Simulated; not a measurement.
# Ni2As2, RPBE: a self-consistent calculation at fixed positions

Program: an electronic-structure code (development build), plane waves with its own PAW datasets. The cell matches entry 9008902 of the Crystallography Open Database, at 1.044 times its volume per atom.

## Input

Lengths are in Å, energies in eV and positions fractional. Keys for the starting density, mixing and convergence are left out.

```yaml
crystal:
  lattice:
    - [3.65438777, 0.0, 0.0]
    - [-1.82719389, 3.16478909, 0.0]
    - [0.0, 0.0, 5.08185129]
  atoms:
    - { symbol: Ni, position: [0.0, 0.0, 0.0], spin: 2, spin_axis: [0.44721, 0.0, 0.89443] }
    - { symbol: Ni, position: [0.0, 0.0, 0.5], spin: 2, spin_axis: [0.44721, 0.0, -0.89443] }
    - { symbol: As, position: [0.33333, 0.66667, 0.25] }
    - { symbol: As, position: [0.66666, 0.33333, 0.75] }
kpoints:
  mp_grid: { grid: [6, 6, 4], shift: [0.0, 0.0, 0.5] }
magnetization:
  noncollinear: true
  spin_orbit: false
scf:
  occupations: { method: cold, width: 0.0194 }
hamiltonian:
  pseudopotentials: { kind: paw }
  xc: rpbe
basis:
  ecutwfc: 420
```

## Result

- Free energy: -21414.4263 eV per cell, -5353.6066 eV per atom (its zero depends on the PAW datasets)
- Energy extrapolated to zero smearing: -21414.4263 eV per cell
- Valence electrons: 66
- k-points at the start of the run: 14
- Spin: spinor wavefunctions
- Total spin moment of the cell: about (0.1, 0.0, 0.0) μB

Electrons near each atom are the smooth valence density's integral over a sphere (radii in Å: Ni 1.38, As 1.40). The spheres may overlap, only waves up to 11 Å⁻¹ are summed, and the values aren't ionic charges. The spin moments are the program's own, under a smooth weight round each atom that overlaps its neighbours', so an atom can show some of a neighbour's spin and they needn't add up to the total.

| Atom | Electrons | Spin moment (x, y, z), μB |
|---|---|---|
| Ni 1 | 17.94 | 0.04, 0.00, 0.00 |
| Ni 2 | 17.94 | 0.04, 0.00, 0.00 |
| As 3 | 14.19 | 0.01, 0.00, 0.00 |
| As 4 | 14.19 | 0.01, 0.00, 0.00 |

Long-wave Fourier components of the smooth valence density, as its integral over the cell times exp(-iG·r), in electrons:

| h k l | d, Å | Re | Im |
|---|---|---|---|
| 0 1 0 | 3.165 | 17.6 | 0.00 |
| 1 0 0 | 3.165 | 17.6 | 0.00 |
| 1 -1 0 | 3.165 | 17.6 | 0.00 |
| 0 1 1 | 2.686 | 16.0 | 0.00 |
| 0 1 -1 | 2.686 | -16.0 | 0.00 |
| 1 0 1 | 2.686 | -16.0 | 0.00 |
| 1 0 -1 | 2.686 | 16.0 | 0.00 |
| 1 -1 1 | 2.686 | 16.0 | 0.00 |
| 1 -1 -1 | 2.686 | -16.0 | 0.00 |
| 0 0 2 | 2.541 | 7.13 | 0.00 |
| 0 1 2 | 1.981 | 27.8 | 0.00 |
| 0 1 -2 | 1.981 | 27.8 | 0.00 |
| 1 0 2 | 1.981 | 27.8 | 0.00 |
| 1 0 -2 | 1.981 | 27.8 | 0.00 |

This state isn't known to be the ground state.
